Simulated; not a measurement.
# P6AsK, r2SCAN: a self-consistent calculation at fixed positions

Program: an electronic-structure code (development build), plane waves with its own PAW datasets. The cell is a known structure type with other elements put in, at an estimated volume. It was generated, and needn't be a real material.

## Input

Lengths are in Å, energies in eV and positions fractional. Keys for the starting density, mixing and convergence are left out.

```yaml
crystal:
  lattice:
    - [4.110219, 2.373037, 2.696543]
    - [-4.110219, 2.373037, 2.696543]
    - [0.0, -4.746073, 2.696543]
  atoms:
    - { symbol: P, position: [0.265, 0.265, 0.926] }
    - { symbol: P, position: [0.926, 0.265, 0.265] }
    - { symbol: P, position: [0.265, 0.926, 0.265] }
    - { symbol: P, position: [0.074, 0.735, 0.735] }
    - { symbol: P, position: [0.735, 0.735, 0.074] }
    - { symbol: P, position: [0.735, 0.074, 0.735] }
    - { symbol: As, position: [0.0, 0.0, 0.0] }
    - { symbol: K, position: [0.5, 0.5, 0.5] }
kpoints:
  mp_grid: { grid: [4, 4, 4], shift: [0.5, 0.5, 0.5] }
magnetization:
  spin_polarized: false
scf:
  occupations: { method: fermi_dirac }
  lower_state_search: "off"
hamiltonian:
  pseudopotentials: { kind: paw }
  xc: r2scan
basis:
  ecutwfc: 500
```

## Result

- Free energy: -10948.4798 eV per cell, -1368.5600 eV per atom (its zero depends on the PAW datasets)
- Energy extrapolated to zero smearing: -10948.3756 eV per cell
- Valence electrons: 54
- k-points at the start of the run: 10
- Spin: not polarised

Electrons near each atom are the smooth valence density's integral over a sphere (radii in Å: P 1.39, As 1.40, K 1.40). The spheres may overlap, only waves up to 11 Å⁻¹ are summed, and the values aren't ionic charges.

| Atom | Electrons |
|---|---|
| P 1 | 4.58 |
| P 2 | 4.58 |
| P 3 | 4.58 |
| P 4 | 4.58 |
| P 5 | 4.58 |
| P 6 | 4.58 |
| As 7 | 16.56 |
| K 8 | 7.94 |

Long-wave Fourier components of the smooth valence density, as its integral over the cell times exp(-iG·r), in electrons:

| h k l | d, Å | Re | Im |
|---|---|---|---|
| 0 0 1 | 5.344 | 10.8 | 0.00 |
| 0 1 0 | 5.344 | 10.8 | 0.00 |
| 1 0 0 | 5.344 | 10.8 | 0.00 |
| 0 1 -1 | 4.110 | 17.9 | 0.00 |
| 1 0 -1 | 4.110 | 17.9 | 0.00 |
| 1 -1 0 | 4.110 | 17.9 | 0.00 |
| 0 1 1 | 3.517 | 15.5 | 0.00 |
| 1 0 1 | 3.517 | 15.5 | 0.00 |
| 1 1 0 | 3.517 | 15.5 | 0.00 |
| 1 1 -1 | 3.258 | 9.13 | 0.00 |
| 1 -1 1 | 3.258 | 9.13 | 0.00 |
| 1 -1 -1 | 3.258 | 9.13 | 0.00 |
| 1 1 1 | 2.696 | -2.48 | 0.00 |
| 0 0 2 | 2.672 | 10.2 | 0.00 |

This state isn't known to be the ground state.
